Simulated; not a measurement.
# Sr4Cr2N6, PBE: a self-consistent calculation at fixed positions

Program: an electronic-structure code (development build), plane waves with its own PAW datasets. The cell matches entry 7012865 of the Crystallography Open Database, at 0.971 times its volume per atom.

## Input

Lengths are in Å, energies in eV and positions fractional. Keys for the starting density, mixing and convergence are left out.

```yaml
crystal:
  lattice:
    - [5.663141, 0.0, 0.0]
    - [2.544309, 5.318963, 0.0]
    - [2.468091, 0.991136, 6.034663]
  atoms:
    - { symbol: Sr, position: [0.34312, 0.05436, 0.80488] }
    - { symbol: Sr, position: [0.65688, 0.94564, 0.19512] }
    - { symbol: Sr, position: [0.08398, 0.68416, 0.67076] }
    - { symbol: Sr, position: [0.91602, 0.31584, 0.32924] }
    - { symbol: Cr, position: [0.35986, 0.55818, 0.18368] }
    - { symbol: Cr, position: [0.64014, 0.44182, 0.81632] }
    - { symbol: "N", position: [0.129, 0.8568, 0.2391] }
    - { symbol: "N", position: [0.871, 0.1432, 0.7609] }
    - { symbol: "N", position: [0.309, 0.4133, 0.9924] }
    - { symbol: "N", position: [0.691, 0.5867, 0.0076] }
    - { symbol: "N", position: [0.3997, 0.3369, 0.4122] }
    - { symbol: "N", position: [0.6003, 0.6631, 0.5878] }
kpoints:
  mp_grid: { grid: [4, 4, 3], shift: [0.0, 0.0, 0.0] }
magnetization:
  spin_polarized: false
scf:
  occupations: { method: fermi_dirac }
  lower_state_search: "off"
hamiltonian:
  pseudopotentials: { kind: paw }
  xc: pbe
basis:
  ecutwfc: 420
```

## Result

- Free energy: -23247.4977 eV per cell, -1937.2915 eV per atom (its zero depends on the PAW datasets)
- Energy extrapolated to zero smearing: -23247.4918 eV per cell
- Valence electrons: 98
- k-points at the start of the run: 26
- Spin: not polarised

Electrons near each atom are the smooth valence density's integral over a sphere (radii in Å: Sr 1.40, Cr 1.40, N 1.02). The spheres may overlap, only waves up to 11 Å⁻¹ are summed, and the values aren't ionic charges.

| Atom | Electrons |
|---|---|
| Sr 1 | 8.13 |
| Sr 2 | 8.13 |
| Sr 3 | 8.17 |
| Sr 4 | 8.17 |
| Cr 5 | 15.55 |
| Cr 6 | 15.55 |
| N 7 | 4.89 |
| N 8 | 4.89 |
| N 9 | 4.94 |
| N 10 | 4.94 |
| N 11 | 4.94 |
| N 12 | 4.94 |

Long-wave Fourier components of the smooth valence density, as its integral over the cell times exp(-iG·r), in electrons:

| h k l | d, Å | Re | Im |
|---|---|---|---|
| 0 0 1 | 6.035 | 9.81 | 0.00 |
| 0 1 0 | 5.249 | -21.3 | 0.00 |
| 1 0 0 | 4.896 | -14.7 | 0.00 |
| 1 1 1 | 4.576 | 14.4 | 0.00 |
| 1 0 1 | 4.479 | -18.8 | 0.00 |
| 1 1 0 | 4.478 | 17.0 | 0.00 |
| 0 1 1 | 4.322 | -0.91 | 0.00 |
| 0 1 -1 | 3.676 | -8.98 | 0.00 |
| 1 0 -1 | 3.361 | 0.03 | 0.00 |
| 1 1 2 | 3.154 | -2.67 | 0.00 |
| 1 -1 0 | 3.069 | 7.21 | 0.00 |
| 1 1 -1 | 3.059 | -6.34 | 0.00 |
| 0 0 2 | 3.017 | -21.7 | 0.00 |
| 1 0 2 | 2.976 | -8.28 | 0.00 |

This state isn't known to be the ground state.
